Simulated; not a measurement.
# Eu8Ir2, r2SCAN +U: a self-consistent calculation at fixed positions

Program: an electronic-structure code (development build), plane waves with its own PAW datasets. The cell is strained, with displaced atoms. It was generated, and needn't be a real material.

## Input

Lengths are in Å, energies in eV and positions fractional. Keys for the starting density, mixing and convergence are left out.

```yaml
crystal:
  lattice:
    - [-4.533553, 4.641942, 4.225472]
    - [4.545715, -4.564531, 4.154485]
    - [4.553587, 4.584565, -4.141253]
  atoms:
    - { symbol: Eu, position: [0.279539, 0.98243, 0.326155] }
    - { symbol: Eu, position: [0.689089, 0.877756, 0.18084] }
    - { symbol: Eu, position: [0.613998, 0.8989, 0.664719] }
    - { symbol: Eu, position: [0.667263, 0.492074, 0.80859] }
    - { symbol: Eu, position: [0.560755, 0.346529, 0.238908] }
    - { symbol: Eu, position: [0.029504, 0.783452, 0.691088] }
    - { symbol: Eu, position: [0.110324, 0.297427, 0.815145] }
    - { symbol: Eu, position: [0.122053, 0.390177, 0.309349] }
    - { symbol: Ir, position: [0.945575, 0.015011, 0.985269] }
    - { symbol: Ir, position: [0.802741, 0.270779, 0.504446] }
kpoints:
  mp_grid: { grid: [3, 3, 3], shift: [0.0, 0.0, 0.5] }
magnetization:
  spin_polarized: false
scf:
  occupations: { method: fermi_dirac }
hamiltonian:
  pseudopotentials: { kind: paw }
  xc: r2scan
  hubbard:
    projectors: all-electron-ortho-atomic
    sites: [{ species: Eu, l: f, u_eff: 3.99 }]
basis:
  ecutwfc: 500
```

## Result

- Free energy: -94075.1495 eV per cell, -9407.5150 eV per atom (its zero depends on the PAW datasets)
- Energy extrapolated to zero smearing: -94074.8060 eV per cell
- Valence electrons: 170
- k-points at the start of the run: 14
- Spin: not polarised

Electrons near each atom are the smooth valence density's integral over a sphere (radii in Å: Eu 1.40, Ir 1.40). The spheres may overlap, only waves up to 11 Å⁻¹ are summed, and the values aren't ionic charges.

| Atom | Electrons |
|---|---|
| Eu 1 | 14.59 |
| Eu 2 | 14.64 |
| Eu 3 | 14.73 |
| Eu 4 | 14.59 |
| Eu 5 | 14.66 |
| Eu 6 | 14.61 |
| Eu 7 | 14.67 |
| Eu 8 | 14.67 |
| Ir 9 | 16.19 |
| Ir 10 | 16.01 |

Eigenvalues of the Hubbard occupation matrices (for one spin):

- Eu 1 4f: 0.00 0.01 0.01 0.12 1.00 1.00 1.00
- Eu 2 4f: 0.01 0.01 0.01 0.06 1.00 1.00 1.00
- Eu 3 4f: 0.01 0.01 0.03 0.04 1.00 1.00 1.00
- Eu 4 4f: 0.00 0.00 0.01 0.13 1.00 1.00 1.00
- Eu 5 4f: 0.01 0.01 0.03 0.04 1.00 1.00 1.00
- Eu 6 4f: 0.01 0.02 0.03 0.05 1.00 1.00 1.00
- Eu 7 4f: 0.01 0.01 0.02 0.06 1.00 1.00 1.00
- Eu 8 4f: 0.01 0.01 0.02 0.05 1.00 1.00 1.00

Long-wave Fourier components of the smooth valence density, as its integral over the cell times exp(-iG·r), in electrons:

| h k l | d, Å | Re | Im |
|---|---|---|---|
| 0 0 1 | 6.492 | -6.69 | 0.62 |
| 1 -1 0 | 6.464 | 11.2 | 9.42 |
| 1 0 0 | 6.260 | 15.2 | 24.0 |
| 0 1 0 | 6.173 | 14.3 | -17.6 |
| 1 0 -1 | 6.155 | 19.8 | -15.8 |
| 0 1 -1 | 6.147 | 20.7 | 11.0 |
| 1 -1 1 | 4.613 | 35.0 | 13.1 |
| 1 -1 -1 | 4.550 | 35.4 | 0.96 |
| 1 1 -1 | 4.189 | -0.91 | 1.62 |
| 1 0 1 | 3.724 | -6.34 | 18.2 |
| 2 -1 0 | 3.710 | -1.34 | 17.1 |
| 0 1 1 | 3.689 | -9.03 | -1.53 |
| 0 1 -2 | 3.673 | -13.7 | 11.1 |
| 2 -1 -1 | 3.671 | -6.98 | 8.19 |

A later search on this cell and these settings reached a state 3.4 meV per atom lower, so the state above isn't the ground state.
